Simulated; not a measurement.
# In4Os2, a composed functional: a self-consistent calculation at fixed positions

Program: an electronic-structure code (development build), plane waves with its own PAW datasets. The cell is a known structure type with other elements put in, at an estimated volume. It was generated, and needn't be a real material.

## Input

Lengths are in Å, energies in eV and positions fractional. Keys for the starting density, mixing and convergence are left out.

```yaml
crystal:
  lattice:
    - [5.74876551, 0.0, 0.0]
    - [0.0, 6.46930616, 0.0]
    - [0.0, 0.0, 3.10775644]
  atoms:
    - { symbol: In, position: [0.18, 0.36, 0.0] }
    - { symbol: In, position: [0.82, 0.64, 0.0] }
    - { symbol: In, position: [0.68, 0.14, 0.5] }
    - { symbol: In, position: [0.32, 0.86, 0.5] }
    - { symbol: Os, position: [0.0, 0.0, 0.0] }
    - { symbol: Os, position: [0.5, 0.5, 0.5] }
kpoints:
  mp_grid: { grid: [3, 3, 6], shift: [0.0, 0.5, 0.0] }
magnetization:
  spin_polarized: false
scf:
  occupations: { method: fermi_dirac }
  lower_state_search: "off"
hamiltonian:
  pseudopotentials: { kind: paw }
  xc: { exchange: r2scan, correlation: pbe }
basis:
  ecutwfc: 500
```

## Result

- Free energy: -45232.0573 eV per cell, -7538.6762 eV per atom (its zero depends on the PAW datasets)
- Energy extrapolated to zero smearing: -45231.9783 eV per cell
- Valence electrons: 84
- k-points at the start of the run: 16
- Spin: not polarised

Electrons near each atom are the smooth valence density's integral over a sphere (radii in Å: In 1.40, Os 1.40). The spheres may overlap, only waves up to 11 Å⁻¹ are summed, and the values aren't ionic charges.

| Atom | Electrons |
|---|---|
| In 1 | 11.79 |
| In 2 | 11.79 |
| In 3 | 11.79 |
| In 4 | 11.79 |
| Os 5 | 15.20 |
| Os 6 | 15.20 |

Long-wave Fourier components of the smooth valence density, as its integral over the cell times exp(-iG·r), in electrons:

| h k l | d, Å | Re | Im |
|---|---|---|---|
| 1 1 0 | 4.297 | 13.8 | 0.00 |
| 1 -1 0 | 4.297 | 13.8 | 0.00 |
| 0 2 0 | 3.235 | 13.7 | 0.00 |
| 2 0 0 | 2.874 | -1.02 | 0.00 |
| 1 2 0 | 2.819 | 25.4 | 0.00 |
| 1 -2 0 | 2.819 | -25.4 | 0.00 |
| 0 1 1 | 2.801 | -1.06 | 0.00 |
| 0 1 -1 | 2.801 | -1.06 | 0.00 |
| 1 0 1 | 2.734 | 28.4 | 0.00 |
| 1 0 -1 | 2.734 | 28.4 | 0.00 |
| 2 1 0 | 2.627 | -15.8 | 0.00 |
| 2 -1 0 | 2.627 | 15.8 | 0.00 |
| 1 1 1 | 2.518 | -17.7 | 0.00 |
| 1 1 -1 | 2.518 | -17.7 | 0.00 |

This state isn't known to be the ground state.
